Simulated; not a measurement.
# Sr2B4Ir4, r2SCAN: a self-consistent calculation at fixed positions

Program: an electronic-structure code (development build), plane waves with its own PAW datasets. The cell is a slab in vacuum. It was generated, and needn't be a real material.

## Input

Lengths are in Å, energies in eV and positions fractional. Keys for the starting density, mixing and convergence are left out.

```yaml
crystal:
  lattice:
    - [6.278781, 0.0, 0.0]
    - [-1.489846, -5.159977, 0.0]
    - [0.0, 0.0, 20.78826652]
  atoms:
    - { symbol: Sr, position: [0.717935, 0.363162, 0.56434294] }
    - { symbol: Sr, position: [0.299604, 0.743666, 0.50270879] }
    - { symbol: B, position: [0.955465, 0.397201, 0.4088845] }
    - { symbol: B, position: [0.833917, 0.854131, 0.48994853] }
    - { symbol: B, position: [0.426045, 0.238432, 0.43561899] }
    - { symbol: B, position: [0.192924, 0.263349, 0.57763691] }
    - { symbol: Ir, position: [0.677569, 0.076173, 0.4185215] }
    - { symbol: Ir, position: [0.120955, 0.192463, 0.47863999] }
    - { symbol: Ir, position: [0.70914, 0.584654, 0.42271722] }
    - { symbol: Ir, position: [0.908393, 0.924608, 0.5911155] }
kpoints:
  mp_grid: { grid: [3, 4, 1], shift: [0.5, 0.5, 0.0] }
magnetization:
  spin_polarized: false
scf:
  occupations: { method: fermi_dirac, width: 0.1179 }
  lower_state_search: "off"
hamiltonian:
  pseudopotentials: { kind: paw }
  xc: r2scan
efield:
  axis: 3
  dipole_correction: true
  amplitude: -0.214
basis:
  ecutwfc: 500
```

## Result

- Free energy: -55528.0384 eV per cell, -5552.8038 eV per atom (its zero depends on the PAW datasets)
- Energy extrapolated to zero smearing: -55527.9138 eV per cell
- Valence electrons: 100
- k-points at the start of the run: 6
- Spin: not polarised

Electrons near each atom are the smooth valence density's integral over a sphere (radii in Å: Sr 1.40, B 1.15, Ir 1.40). The spheres may overlap, only waves up to 11 Å⁻¹ are summed, and the values aren't ionic charges.

| Atom | Electrons |
|---|---|
| Sr 1 | 8.07 |
| Sr 2 | 8.11 |
| B 3 | 2.75 |
| B 4 | 3.05 |
| B 5 | 2.95 |
| B 6 | 2.58 |
| Ir 7 | 16.19 |
| Ir 8 | 16.30 |
| Ir 9 | 16.22 |
| Ir 10 | 16.00 |

Long-wave Fourier components of the smooth valence density, as its integral over the cell times exp(-iG·r), in electrons:

| h k l | d, Å | Re | Im |
|---|---|---|---|
| 0 0 1 | 20.788 | -89.8 | -6.75 |
| 0 0 2 | 10.394 | 62.8 | 12.4 |
| 0 0 3 | 6.929 | -28.7 | -15.9 |
| 1 0 0 | 6.032 | 11.2 | 24.9 |
| 1 0 1 | 5.793 | -4.37 | -10.4 |
| 1 0 -1 | 5.793 | -15.8 | -29.2 |
| 1 0 2 | 5.217 | -2.14 | -8.73 |
| 1 0 -2 | 5.217 | 16.8 | 21.8 |
| 0 0 4 | 5.197 | -1.81 | 16.9 |
| 0 1 0 | 5.160 | 12.4 | -8.39 |
| 0 1 1 | 5.008 | -14.2 | 12.5 |
| 0 1 -1 | 5.008 | -7.27 | 3.65 |
| 0 1 2 | 4.622 | 12.2 | -14.1 |
| 0 1 -2 | 4.622 | 0.63 | -0.35 |

This state isn't known to be the ground state.
